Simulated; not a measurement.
# Ni2P4, PBE: a self-consistent calculation at fixed positions

Program: an electronic-structure code (development build), plane waves with its own PAW datasets. The cell matches entry 1526196 of the Crystallography Open Database, at 1.000 times its volume per atom.

## Input

Lengths are in Å, energies in eV and positions fractional. Keys for the starting density, mixing and convergence are left out.

```yaml
crystal:
  lattice:
    - [3.17647918, 2.80252277, 0.0]
    - [3.17647918, -2.80252277, 0.0]
    - [2.77856915, 0.0, -4.88719724]
  atoms:
    - { symbol: Ni, position: [0.5, 0.0, 0.0] }
    - { symbol: Ni, position: [0.0, 0.5, 0.5] }
    - { symbol: P, position: [0.3148, 0.0842, 0.6639] }
    - { symbol: P, position: [0.9158, 0.6852, 0.8361] }
    - { symbol: P, position: [0.6852, 0.9158, 0.3361] }
    - { symbol: P, position: [0.0842, 0.3148, 0.1639] }
kpoints:
  mp_grid: { grid: [5, 5, 4], shift: [0.5, 0.5, 0.0] }
magnetization:
  spin_polarized: false
scf:
  occupations: { method: methfessel_paxton, width: 0.0689 }
  lower_state_search: "off"
hamiltonian:
  pseudopotentials: { kind: paw }
  xc: pbe
basis:
  ecutwfc: 420
```

## Result

- Free energy: -14704.4629 eV per cell, -2450.7438 eV per atom (its zero depends on the PAW datasets)
- Energy extrapolated to zero smearing: -14704.4629 eV per cell
- Valence electrons: 56
- k-points at the start of the run: 33
- Spin: not polarised

Electrons near each atom are the smooth valence density's integral over a sphere (radii in Å: Ni 1.38, P 1.39). The spheres may overlap, only waves up to 11 Å⁻¹ are summed, and the values aren't ionic charges.

| Atom | Electrons |
|---|---|
| Ni 1 | 18.20 |
| Ni 2 | 18.20 |
| P 3 | 4.98 |
| P 4 | 4.98 |
| P 5 | 4.98 |
| P 6 | 4.98 |

Long-wave Fourier components of the smooth valence density, as its integral over the cell times exp(-iG·r), in electrons:

| h k l | d, Å | Re | Im |
|---|---|---|---|
| 0 1 0 | 3.934 | 2.53 | 0.00 |
| 1 0 0 | 3.934 | 2.53 | 0.00 |
| 0 1 1 | 3.783 | 24.8 | 0.00 |
| 1 0 1 | 3.783 | -24.8 | 0.00 |
| 1 -1 0 | 2.803 | -25.6 | 0.00 |
| 1 1 0 | 2.761 | -30.8 | 0.00 |
| 0 1 -1 | 2.643 | 24.8 | 0.00 |
| 1 0 -1 | 2.643 | -24.8 | 0.00 |
| 1 1 2 | 2.564 | -25.8 | 0.00 |
| 0 1 2 | 2.509 | -3.17 | 0.00 |
| 1 0 2 | 2.509 | -3.17 | 0.00 |
| 0 0 2 | 2.444 | 22.4 | 0.00 |
| 1 -1 1 | 2.431 | 3.28 | 0.00 |
| 1 -1 -1 | 2.431 | -3.28 | 0.00 |

This state isn't known to be the ground state.
